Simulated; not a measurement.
# Co8Tm6Na2, PBE: a self-consistent calculation at fixed positions

Program: an electronic-structure code (development build), plane waves with its own PAW datasets. The cell is a known structure type with other elements put in, then strained and with its atoms displaced. It was generated, and needn't be a real material.

## Input

Lengths are in Å, energies in eV and positions fractional. Keys for the starting density, mixing and convergence are left out.

```yaml
crystal:
  lattice:
    - [5.671411, -0.001189, 0.065045]
    - [2.83712, -6.852669, 0.033971]
    - [-0.099121, 0.001856, -8.634904]
  atoms:
    - { symbol: Co, position: [0.26428, 0.912091, 0.763045] }
    - { symbol: Co, position: [0.739507, 0.080808, 0.229023] }
    - { symbol: Co, position: [0.182776, 0.116763, 0.26223] }
    - { symbol: Co, position: [0.837569, 0.910265, 0.727142] }
    - { symbol: Tm, position: [0.750348, 0.486748, 0.757484] }
    - { symbol: Tm, position: [0.221281, 0.54146, 0.255228] }
    - { symbol: Na, position: [0.980901, 0.016853, 0.971833] }
    - { symbol: Na, position: [0.008722, 0.974629, 0.498143] }
    - { symbol: Tm, position: [0.376971, 0.229711, 0.567322] }
    - { symbol: Tm, position: [0.648317, 0.758855, 0.05874] }
    - { symbol: Tm, position: [0.610615, 0.765179, 0.461971] }
    - { symbol: Tm, position: [0.405892, 0.217557, 0.943949] }
    - { symbol: Co, position: [0.168744, 0.646061, 0.604321] }
    - { symbol: Co, position: [0.858035, 0.333273, 0.108145] }
    - { symbol: Co, position: [0.818088, 0.3504, 0.358783] }
    - { symbol: Co, position: [0.156266, 0.649322, 0.894749] }
kpoints:
  mp_grid: { grid: [4, 3, 2], shift: [0.5, 0.0, 0.0] }
magnetization:
  spin_polarized: false
scf:
  occupations: { method: fermi_dirac }
  lower_state_search: "off"
hamiltonian:
  pseudopotentials: { kind: paw }
  xc: pbe
basis:
  ecutwfc: 420
```

## Result

- Free energy: -121442.0977 eV per cell, -7590.1311 eV per atom (its zero depends on the PAW datasets)
- Energy extrapolated to zero smearing: -121440.5221 eV per cell
- Valence electrons: 292
- k-points at the start of the run: 12
- Spin: not polarised

Electrons near each atom are the smooth valence density's integral over a sphere (radii in Å: Co 1.39, Tm 1.40, Na 1.40). The spheres may overlap, only waves up to 11 Å⁻¹ are summed, and the values aren't ionic charges.

| Atom | Electrons |
|---|---|
| Co 1 | 16.46 |
| Co 2 | 16.39 |
| Co 3 | 16.46 |
| Co 4 | 16.53 |
| Tm 5 | 20.78 |
| Tm 6 | 20.75 |
| Na 7 | 8.82 |
| Na 8 | 8.76 |
| Tm 9 | 20.83 |
| Tm 10 | 20.84 |
| Tm 11 | 20.85 |
| Tm 12 | 20.86 |
| Co 13 | 16.48 |
| Co 14 | 16.66 |
| Co 15 | 16.58 |
| Co 16 | 16.39 |

Long-wave Fourier components of the smooth valence density, as its integral over the cell times exp(-iG·r), in electrons:

| h k l | d, Å | Re | Im |
|---|---|---|---|
| 0 0 1 | 8.633 | 2.14 | 1.86 |
| 0 1 0 | 6.852 | 1.81 | 1.89 |
| 0 1 -1 | 5.368 | 33.7 | -10.6 |
| 0 1 1 | 5.366 | -32.9 | -2.41 |
| 1 1 0 | 5.240 | -8.48 | 4.02 |
| 1 0 0 | 5.239 | 5.63 | 3.41 |
| 1 1 -1 | 4.523 | 16.0 | -1.76 |
| 1 0 -1 | 4.521 | -12.9 | 13.8 |
| 1 1 1 | 4.438 | -16.4 | 1.71 |
| 1 0 1 | 4.438 | 19.3 | 2.84 |
| 0 0 2 | 4.317 | -14.9 | -3.36 |
| 0 1 -2 | 3.653 | 4.09 | 11.3 |
| 0 1 2 | 3.652 | 7.16 | 4.52 |
| 1 2 0 | 3.558 | -6.73 | 4.87 |

This state isn't known to be the ground state.
